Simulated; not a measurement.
# O4ClBi2Dy, PBE: a self-consistent calculation at fixed positions

Program: an electronic-structure code (development build), plane waves with its own PAW datasets. The cell matches entry 1526497 of the Crystallography Open Database, at 0.984 times its volume per atom.

## Input

Lengths are in Å, energies in eV and positions fractional. Keys for the starting density, mixing and convergence are left out.

```yaml
crystal:
  lattice:
    - [3.834755, 0.0, 0.0]
    - [0.0, 3.834755, 0.0]
    - [0.0, 0.0, 8.845379]
  atoms:
    - { symbol: O, position: [0.5, 0.0, 0.842] }
    - { symbol: O, position: [0.0, 0.5, 0.842] }
    - { symbol: O, position: [0.5, 0.0, 0.158] }
    - { symbol: O, position: [0.0, 0.5, 0.158] }
    - { symbol: Cl, position: [0.0, 0.0, 0.5] }
    - { symbol: Bi, position: [0.5, 0.5, 0.7187] }
    - { symbol: Bi, position: [0.5, 0.5, 0.2813] }
    - { symbol: Dy, position: [0.0, 0.0, 0.0] }
kpoints:
  mp_grid: { grid: [5, 5, 2], shift: [0.0, 0.0, 0.0] }
magnetization:
  spin_polarized: false
scf:
  occupations: { method: fermi_dirac }
  lower_state_search: "off"
hamiltonian:
  pseudopotentials: { kind: paw }
  xc: pbe
basis:
  ecutwfc: 420
```

## Result

- Free energy: -38749.1515 eV per cell, -4843.6439 eV per atom (its zero depends on the PAW datasets)
- Energy extrapolated to zero smearing: -38748.8064 eV per cell
- Valence electrons: 81
- k-points at the start of the run: 12
- Spin: not polarised

Electrons near each atom are the smooth valence density's integral over a sphere (radii in Å: O 0.95, Cl 1.28, Bi 1.40, Dy 1.40). The spheres may overlap, only waves up to 11 Å⁻¹ are summed, and the values aren't ionic charges.

| Atom | Electrons |
|---|---|
| O 1 | 5.71 |
| O 2 | 5.71 |
| O 3 | 5.71 |
| O 4 | 5.71 |
| Cl 5 | 6.20 |
| Bi 6 | 12.79 |
| Bi 7 | 12.79 |
| Dy 8 | 17.94 |

Long-wave Fourier components of the smooth valence density, as its integral over the cell times exp(-iG·r), in electrons:

| h k l | d, Å | Re | Im |
|---|---|---|---|
| 0 0 1 | 8.845 | 19.6 | 0.00 |
| 0 0 2 | 4.423 | -7.46 | 0.00 |
| 0 1 1 | 3.518 | 13.4 | 0.00 |
| 0 1 -1 | 3.518 | 13.4 | 0.00 |
| 1 0 1 | 3.518 | 13.4 | 0.00 |
| 1 0 -1 | 3.518 | 13.4 | 0.00 |
| 0 1 2 | 2.897 | 29.6 | 0.00 |
| 0 1 -2 | 2.897 | 29.6 | 0.00 |
| 1 0 2 | 2.897 | 29.6 | 0.00 |
| 1 0 -2 | 2.897 | 29.6 | 0.00 |
| 1 1 0 | 2.712 | 11.9 | 0.00 |
| 1 -1 0 | 2.712 | 11.9 | 0.00 |
| 1 1 1 | 2.592 | -3.10 | 0.00 |
| 1 1 -1 | 2.592 | -3.10 | 0.00 |

This state isn't known to be the ground state.
